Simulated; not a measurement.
# B2Ni2PSb, a composed functional: a self-consistent calculation at fixed positions

Program: an electronic-structure code (development build), plane waves with its own PAW datasets. The cell is a crystal's, with a point defect. It was generated, and needn't be a real material.

## Input

Lengths are in Å, energies in eV and positions fractional. Keys for the starting density, mixing and convergence are left out.

```yaml
crystal:
  lattice:
    - [-0.096464, 3.986331, 0.043505]
    - [3.992628, -0.096464, -0.058099]
    - [2.018155, 1.892462, -4.560237]
  atoms:
    - { symbol: B, position: [0.373723, 0.362117, 0.260873] }
    - { symbol: B, position: [0.635985, 0.638949, 0.736861] }
    - { symbol: Ni, position: [0.740589, 0.246394, 0.509087] }
    - { symbol: Ni, position: [0.262708, 0.759393, 0.487294] }
    - { symbol: P, position: [0.990291, 0.992411, 0.998328] }
    - { symbol: Sb, position: [0.535782, 0.152015, 0.954979] }
kpoints:
  mp_grid: { grid: [3, 3, 3], shift: [0, 0, 0] }
magnetization:
  spin_polarized: false
scf:
  occupations: { method: gaussian, width: 0.0562 }
hamiltonian:
  pseudopotentials: { kind: paw }
  xc:
    exchange: pbe
    correlation: pbe
    exx: [{ coeff: 0.228, omega: 0.521 }, { coeff: 0.124 }]
basis:
  ecutwfc: 420
```

## Result

The hybrid ran on the mesh above. Its free energy and density were then corrected to a 5×5×4 mesh, by adding the change that a PBE run showed between the two meshes.

- Free energy: -19218.4285 eV per cell, -3203.0714 eV per atom (its zero depends on the PAW datasets)
- Valence electrons: 62
- k-points at the start of the run: 14
- Spin: not polarised

Electrons near each atom are the smooth valence density's integral over a sphere (radii in Å: B 1.15, Ni 1.38, P 1.39, Sb 1.40). The spheres may overlap, only waves up to 11 Å⁻¹ are summed, and the values aren't ionic charges.

| Atom | Electrons |
|---|---|
| B 1 | 2.74 |
| B 2 | 3.16 |
| Ni 3 | 18.11 |
| Ni 4 | 17.78 |
| P 5 | 5.31 |
| Sb 6 | 14.88 |

Long-wave Fourier components of the smooth valence density, as its integral over the cell times exp(-iG·r), in electrons:

| h k l | d, Å | Re | Im |
|---|---|---|---|
| 0 0 1 | 4.551 | -17.6 | 2.94 |
| 0 1 1 | 3.692 | 8.85 | -6.27 |
| 1 0 0 | 3.677 | -11.9 | 2.59 |
| 1 0 1 | 3.620 | -9.96 | -0.40 |
| 0 1 0 | 3.614 | 7.30 | -8.14 |
| 1 -1 0 | 2.888 | -29.1 | -6.03 |
| 1 1 1 | 2.753 | -27.5 | 7.09 |
| 1 -1 -1 | 2.480 | 18.7 | -3.35 |
| 0 1 2 | 2.449 | 6.80 | -2.78 |
| 1 0 -1 | 2.438 | -0.55 | 3.57 |
| 1 -1 1 | 2.399 | 21.0 | -5.61 |
| 1 0 2 | 2.389 | -2.79 | -2.35 |
| 0 1 -1 | 2.381 | 1.86 | -6.63 |
| 1 1 2 | 2.361 | 18.8 | 4.16 |

This state isn't known to be the ground state.
